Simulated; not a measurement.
# YSi12, a composed functional: a self-consistent calculation at fixed positions

Program: an electronic-structure code (development build), plane waves with its own PAW datasets. The cell is a known structure type with other elements put in, at an estimated volume. It was generated, and needn't be a real material.

## Input

Lengths are in Å, energies in eV and positions fractional. Keys for the starting density, mixing and convergence are left out.

```yaml
crystal:
  lattice:
    - [0.0, 4.790528, 4.790528]
    - [4.790528, 0.0, 4.790528]
    - [4.790528, 4.790528, 0.0]
  atoms:
    - { symbol: "Y", position: [0.0, 0.0, 0.0] }
    - { symbol: Si, position: [0.8412, 0.5, 0.5] }
    - { symbol: Si, position: [0.8412, 0.5, 0.1588] }
    - { symbol: Si, position: [0.5, 0.8412, 0.1588] }
    - { symbol: Si, position: [0.5, 0.8412, 0.5] }
    - { symbol: Si, position: [0.1588, 0.5, 0.5] }
    - { symbol: Si, position: [0.5, 0.1588, 0.5] }
    - { symbol: Si, position: [0.5, 0.1588, 0.8412] }
    - { symbol: Si, position: [0.1588, 0.5, 0.8412] }
    - { symbol: Si, position: [0.1588, 0.8412, 0.5] }
    - { symbol: Si, position: [0.5, 0.5, 0.8412] }
    - { symbol: Si, position: [0.5, 0.5, 0.1588] }
    - { symbol: Si, position: [0.8412, 0.1588, 0.5] }
kpoints:
  mp_grid: { grid: [3, 3, 3], shift: [0.0, 0.0, 0.0] }
magnetization:
  spin_polarized: false
scf:
  occupations: { method: cold, width: 0.1459 }
  lower_state_search: "off"
hamiltonian:
  pseudopotentials: { kind: paw }
  xc: { exchange: { b88: 0.49, rpw86: 0.51 }, correlation: pbesol }
basis:
  ecutwfc: 420
```

## Result

- Free energy: -11617.9714 eV per cell, -893.6901 eV per atom (its zero depends on the PAW datasets)
- Energy extrapolated to zero smearing: -11617.9698 eV per cell
- Valence electrons: 59
- k-points at the start of the run: 4
- Spin: not polarised

Electrons near each atom are the smooth valence density's integral over a sphere (radii in Å: Y 1.40, Si 1.40). The spheres may overlap, only waves up to 11 Å⁻¹ are summed, and the values aren't ionic charges.

| Atom | Electrons |
|---|---|
| Y 1 | 8.63 |
| Si 2 | 4.03 |
| Si 3 | 4.03 |
| Si 4 | 4.03 |
| Si 5 | 4.03 |
| Si 6 | 4.03 |
| Si 7 | 4.03 |
| Si 8 | 4.03 |
| Si 9 | 4.03 |
| Si 10 | 4.03 |
| Si 11 | 4.03 |
| Si 12 | 4.03 |
| Si 13 | 4.03 |

Long-wave Fourier components of the smooth valence density, as its integral over the cell times exp(-iG·r), in electrons:

| h k l | d, Å | Re | Im |
|---|---|---|---|
| 0 1 0 | 5.532 | 0.64 | 0.00 |
| 1 0 0 | 5.532 | 0.64 | 0.00 |
| 0 0 1 | 5.532 | 0.64 | 0.00 |
| 1 1 1 | 5.532 | 0.64 | 0.00 |
| 0 1 1 | 4.790 | 6.78 | 0.00 |
| 1 0 1 | 4.790 | 6.78 | 0.00 |
| 1 1 0 | 4.790 | 6.78 | 0.00 |
| 1 -1 0 | 3.387 | 1.00 | 0.00 |
| 1 2 1 | 3.387 | 1.00 | 0.00 |
| 2 1 1 | 3.387 | 1.00 | 0.00 |
| 0 1 -1 | 3.387 | 1.00 | 0.00 |
| 1 0 -1 | 3.387 | 1.00 | 0.00 |
| 1 1 2 | 3.387 | 1.00 | 0.00 |
| 0 2 1 | 2.889 | 7.83 | 0.00 |

This state isn't known to be the ground state.
